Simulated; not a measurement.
# Mn2F4, PBE: a self-consistent calculation at fixed positions

Program: an electronic-structure code (development build), plane waves with its own PAW datasets. The cell matches entry 9007535 of the Crystallography Open Database, at 1.010 times its volume per atom.

## Input

Lengths are in Å, energies in eV and positions fractional. Keys for the starting density, mixing and convergence are left out.

```yaml
crystal:
  lattice:
    - [4.889906, 0.0, 0.0]
    - [0.0, 4.889906, 0.0]
    - [0.0, 0.0, 3.32164]
  atoms:
    - { symbol: Mn, position: [0.0, 0.0, 0.0] }
    - { symbol: Mn, position: [0.5, 0.5, 0.5] }
    - { symbol: F, position: [0.3053, 0.3053, 0.0] }
    - { symbol: F, position: [0.1947, 0.8053, 0.5] }
    - { symbol: F, position: [0.6947, 0.6947, 0.0] }
    - { symbol: F, position: [0.8053, 0.1947, 0.5] }
kpoints:
  mp_grid: { grid: [4, 4, 5], shift: [0.0, 0.0, 0.5] }
magnetization:
  spin_polarized: false
scf:
  occupations: { method: fermi_dirac, width: 0.0192 }
  lower_state_search: "off"
hamiltonian:
  pseudopotentials: { kind: paw }
  xc: pbe
basis:
  ecutwfc: 420
```

## Result

- Free energy: -11028.0092 eV per cell, -1838.0015 eV per atom (its zero depends on the PAW datasets)
- Energy extrapolated to zero smearing: -11027.9950 eV per cell
- Valence electrons: 58
- k-points at the start of the run: 18
- Spin: not polarised

Electrons near each atom are the smooth valence density's integral over a sphere (radii in Å: Mn 1.40, F 0.96). The spheres may overlap, only waves up to 11 Å⁻¹ are summed, and the values aren't ionic charges.

| Atom | Electrons |
|---|---|
| Mn 1 | 14.18 |
| Mn 2 | 14.18 |
| F 3 | 6.67 |
| F 4 | 6.67 |
| F 5 | 6.67 |
| F 6 | 6.67 |

Long-wave Fourier components of the smooth valence density, as its integral over the cell times exp(-iG·r), in electrons:

| h k l | d, Å | Re | Im |
|---|---|---|---|
| 1 1 0 | 3.458 | 24.9 | 0.00 |
| 1 -1 0 | 3.458 | 24.9 | 0.00 |
| 0 1 1 | 2.748 | 12.5 | 0.00 |
| 0 1 -1 | 2.748 | 12.5 | 0.00 |
| 1 0 1 | 2.748 | 12.5 | 0.00 |
| 1 0 -1 | 2.748 | 12.5 | 0.00 |
| 0 2 0 | 2.445 | 3.49 | 0.00 |
| 2 0 0 | 2.445 | 3.49 | 0.00 |
| 1 1 1 | 2.395 | -16.6 | 0.00 |
| 1 1 -1 | 2.395 | -16.6 | 0.00 |
| 1 -1 1 | 2.395 | 16.6 | 0.00 |
| 1 -1 -1 | 2.395 | 16.6 | 0.00 |
| 1 2 0 | 2.187 | 10.4 | 0.00 |
| 1 -2 0 | 2.187 | -10.4 | 0.00 |

This state isn't known to be the ground state.
